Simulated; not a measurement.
# C2O8Mn2, PBEsol: a self-consistent calculation at fixed positions

Program: an electronic-structure code (development build), plane waves with its own PAW datasets. The cell is a known structure type with other elements put in, at an estimated volume. It was generated, and needn't be a real material.

## Input

Lengths are in Å, energies in eV and positions fractional. Keys for the starting density, mixing and convergence are left out.

```yaml
crystal:
  lattice:
    - [2.45179972, 3.74542906, 0.0]
    - [2.45179972, -3.74542906, 0.0]
    - [0.0, 0.0, -6.37551604]
  atoms:
    - { symbol: C, position: [0.35, 0.65, 0.75] }
    - { symbol: C, position: [0.65, 0.35, 0.25] }
    - { symbol: O, position: [0.25, 0.75, 0.942] }
    - { symbol: O, position: [0.75, 0.25, 0.442] }
    - { symbol: O, position: [0.75, 0.25, 0.058] }
    - { symbol: O, position: [0.25, 0.75, 0.558] }
    - { symbol: Mn, position: [0.0, 0.0, 0.0] }
    - { symbol: Mn, position: [0.0, 0.0, 0.5] }
    - { symbol: O, position: [0.719, 0.781, 0.75] }
    - { symbol: O, position: [0.281, 0.219, 0.25] }
    - { symbol: O, position: [0.781, 0.719, 0.25] }
    - { symbol: O, position: [0.219, 0.281, 0.75] }
kpoints:
  mp_grid: { grid: [5, 5, 3], shift: [0.5, 0.5, 0.0] }
magnetization:
  spin_polarized: false
scf:
  occupations: { method: fermi_dirac }
  lower_state_search: "off"
hamiltonian:
  pseudopotentials: { kind: paw }
  xc: pbesol
basis:
  ecutwfc: 420
```

## Result

- Free energy: -12709.0033 eV per cell, -1059.0836 eV per atom (its zero depends on the PAW datasets)
- Energy extrapolated to zero smearing: -12708.7834 eV per cell
- Valence electrons: 86
- k-points at the start of the run: 18
- Spin: not polarised

Electrons near each atom are the smooth valence density's integral over a sphere (radii in Å: C 1.06, O 0.95, Mn 1.40). The spheres may overlap, only waves up to 11 Å⁻¹ are summed, and the values aren't ionic charges.

| Atom | Electrons |
|---|---|
| C 1 | 4.71 |
| C 2 | 4.71 |
| O 3 | 5.71 |
| O 4 | 5.71 |
| O 5 | 5.71 |
| O 6 | 5.71 |
| Mn 7 | 15.10 |
| Mn 8 | 15.10 |
| O 9 | 5.67 |
| O 10 | 5.67 |
| O 11 | 5.67 |
| O 12 | 5.67 |

Long-wave Fourier components of the smooth valence density, as its integral over the cell times exp(-iG·r), in electrons:

| h k l | d, Å | Re | Im |
|---|---|---|---|
| 0 1 0 | 4.103 | 20.7 | 0.00 |
| 1 0 0 | 4.103 | 20.7 | 0.00 |
| 1 -1 0 | 3.745 | 19.7 | 0.00 |
| 0 1 1 | 3.450 | -10.3 | 0.00 |
| 0 1 -1 | 3.450 | 10.3 | 0.00 |
| 1 0 1 | 3.450 | 10.3 | 0.00 |
| 1 0 -1 | 3.450 | -10.3 | 0.00 |
| 1 -1 1 | 3.229 | -10.8 | 0.00 |
| 1 -1 -1 | 3.229 | 10.8 | 0.00 |
| 0 0 2 | 3.188 | 12.4 | 0.00 |
| 0 1 2 | 2.517 | 20.0 | 0.00 |
| 0 1 -2 | 2.517 | 20.0 | 0.00 |
| 1 0 2 | 2.517 | 20.0 | 0.00 |
| 1 0 -2 | 2.517 | 20.0 | 0.00 |

This state isn't known to be the ground state.
